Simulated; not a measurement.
# La2Au4, a composed functional: a self-consistent calculation at fixed positions

Program: an electronic-structure code (development build), plane waves with its own PAW datasets. The cell is a known structure type with other elements put in, then strained and with its atoms displaced. It was generated, and needn't be a real material.

## Input

Lengths are in Å, energies in eV and positions fractional. Keys for the starting density, mixing and convergence are left out.

```yaml
crystal:
  lattice:
    - [-0.0178, 4.02878, 3.874323]
    - [4.126644, 0.06475, 3.791773]
    - [4.108456, 3.928042, 0.082939]
  atoms:
    - { symbol: La, position: [0.050273, 0.00999, 0.954249] }
    - { symbol: La, position: [0.282208, 0.248167, 0.216902] }
    - { symbol: Au, position: [0.574139, 0.624988, 0.688135] }
    - { symbol: Au, position: [0.124966, 0.602714, 0.641494] }
    - { symbol: Au, position: [0.608067, 0.60424, 0.157819] }
    - { symbol: Au, position: [0.603721, 0.121013, 0.644701] }
kpoints:
  mp_grid: { grid: [2, 3, 3], shift: [0, 0, 0] }
magnetization:
  spin_polarized: false
scf:
  occupations: { method: fermi_dirac }
hamiltonian:
  pseudopotentials: { kind: paw }
  xc: { preset: r2scan0, exx: 0.078 }
basis:
  ecutwfc: 500
```

## Result

The hybrid ran on the mesh above. Its free energy and density were then corrected to a 4×4×4 mesh, by adding the change that an r2SCAN run showed between the two meshes.

- Free energy: -65181.4658 eV per cell, -10863.5776 eV per atom (its zero depends on the PAW datasets)
- Valence electrons: 98
- k-points at the start of the run: 10
- Spin: not polarised

Electrons near each atom are the smooth valence density's integral over a sphere (radii in Å: La 1.40, Au 1.40). The spheres may overlap, only waves up to 11 Å⁻¹ are summed, and the values aren't ionic charges.

| Atom | Electrons |
|---|---|
| La 1 | 8.33 |
| La 2 | 8.34 |
| Au 3 | 18.13 |
| Au 4 | 18.07 |
| Au 5 | 18.09 |
| Au 6 | 18.12 |

Long-wave Fourier components of the smooth valence density, as its integral over the cell times exp(-iG·r), in electrons:

| h k l | d, Å | Re | Im |
|---|---|---|---|
| 1 0 0 | 4.638 | -22.0 | 6.16 |
| 1 1 1 | 4.612 | -13.1 | -17.5 |
| 0 1 0 | 4.503 | -17.2 | 11.6 |
| 0 0 1 | 4.477 | -8.54 | 20.5 |
| 0 1 1 | 4.126 | -2.59 | 1.10 |
| 1 0 1 | 3.943 | 1.92 | -0.31 |
| 1 1 0 | 3.789 | 3.20 | -0.23 |
| 1 -1 0 | 2.864 | 6.54 | 1.93 |
| 1 1 2 | 2.838 | 8.18 | 6.83 |
| 2 1 1 | 2.792 | 6.58 | -1.80 |
| 1 2 1 | 2.791 | 6.54 | 3.42 |
| 1 0 -1 | 2.790 | 3.41 | 2.15 |
| 0 1 -1 | 2.675 | 5.60 | -0.15 |
| 1 -1 -1 | 2.474 | 20.3 | 14.1 |

This state isn't known to be the ground state.
